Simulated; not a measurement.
# Eu2O2I2, a composed functional +U: a self-consistent calculation at fixed positions

Program: an electronic-structure code (development build), plane waves with its own PAW datasets. The cell is strained, with displaced atoms. It was generated, and needn't be a real material.

## Input

Lengths are in Å, energies in eV and positions fractional. Keys for the starting density, mixing and convergence are left out.

```yaml
crystal:
  lattice:
    - [3.991469, -0.042846, 0.094036]
    - [-0.042846, 3.866525, 0.046821]
    - [0.216333, 0.107712, 9.044283]
  atoms:
    - { symbol: Eu, position: [0.031183, 0.448793, 0.106181] }
    - { symbol: Eu, position: [0.529007, 0.975329, 0.849018] }
    - { symbol: O, position: [0.011933, 0.987167, 0.008064] }
    - { symbol: O, position: [0.502021, 0.464569, 0.013387] }
    - { symbol: I, position: [0.996254, 0.50976, 0.650713] }
    - { symbol: I, position: [0.498255, 0.916555, 0.321856] }
kpoints:
  mp_grid: { grid: [5, 5, 2], shift: [0.0, 0.5, 0.5] }
magnetization:
  spin_polarized: false
scf:
  occupations: { method: fermi_dirac }
hamiltonian:
  pseudopotentials: { kind: paw }
  xc: { exchange: slater, correlation: pbe }
  hubbard:
    projectors: all-electron-ortho-atomic
    sites:
      - { species: Eu, l: f, u_eff: 3.46 }
      - { species: O, l: p, u_eff: 1.43 }
basis:
  ecutwfc: 420
```

## Result

- Free energy: -32662.4080 eV per cell, -5443.7347 eV per atom (its zero depends on the PAW datasets)
- Energy extrapolated to zero smearing: -32662.3714 eV per cell
- Valence electrons: 80
- k-points at the start of the run: 25
- Spin: not polarised

Electrons near each atom are the smooth valence density's integral over a sphere (radii in Å: Eu 1.40, O 0.95, I 1.40). The spheres may overlap, only waves up to 11 Å⁻¹ are summed, and the values aren't ionic charges.

| Atom | Electrons |
|---|---|
| Eu 1 | 15.17 |
| Eu 2 | 14.63 |
| O 3 | 5.70 |
| O 4 | 5.69 |
| I 5 | 15.06 |
| I 6 | 15.06 |

Eigenvalues of the Hubbard occupation matrices (for one spin):

- Eu 1 4f: 0.02 0.02 0.04 0.05 0.98 0.99 0.99
- Eu 2 4f: 0.02 0.03 0.04 0.06 1.00 1.00 1.00
- O 3 2p: 0.79 0.80 0.81
- O 4 2p: 0.79 0.80 0.81

Long-wave Fourier components of the smooth valence density, as its integral over the cell times exp(-iG·r), in electrons:

| h k l | d, Å | Re | Im |
|---|---|---|---|
| 0 0 1 | 9.035 | 16.9 | 0.72 |
| 0 0 2 | 4.517 | -2.76 | -3.89 |
| 1 0 0 | 3.987 | -0.03 | -0.31 |
| 0 1 0 | 3.865 | -1.06 | 4.25 |
| 1 0 1 | 3.714 | -2.85 | 3.73 |
| 0 1 1 | 3.586 | 1.64 | -8.41 |
| 1 0 -1 | 3.585 | 3.83 | -5.54 |
| 0 1 -1 | 3.522 | -0.48 | -2.32 |
| 1 0 2 | 3.063 | 5.19 | -37.2 |
| 0 0 3 | 3.011 | 15.2 | -2.65 |
| 0 1 2 | 2.973 | -14.9 | 29.0 |
| 1 0 -2 | 2.921 | 11.1 | 33.0 |
| 0 1 -2 | 2.901 | 0.63 | -38.4 |
| 1 -1 0 | 2.807 | -25.5 | 9.56 |

This state isn't known to be the ground state.
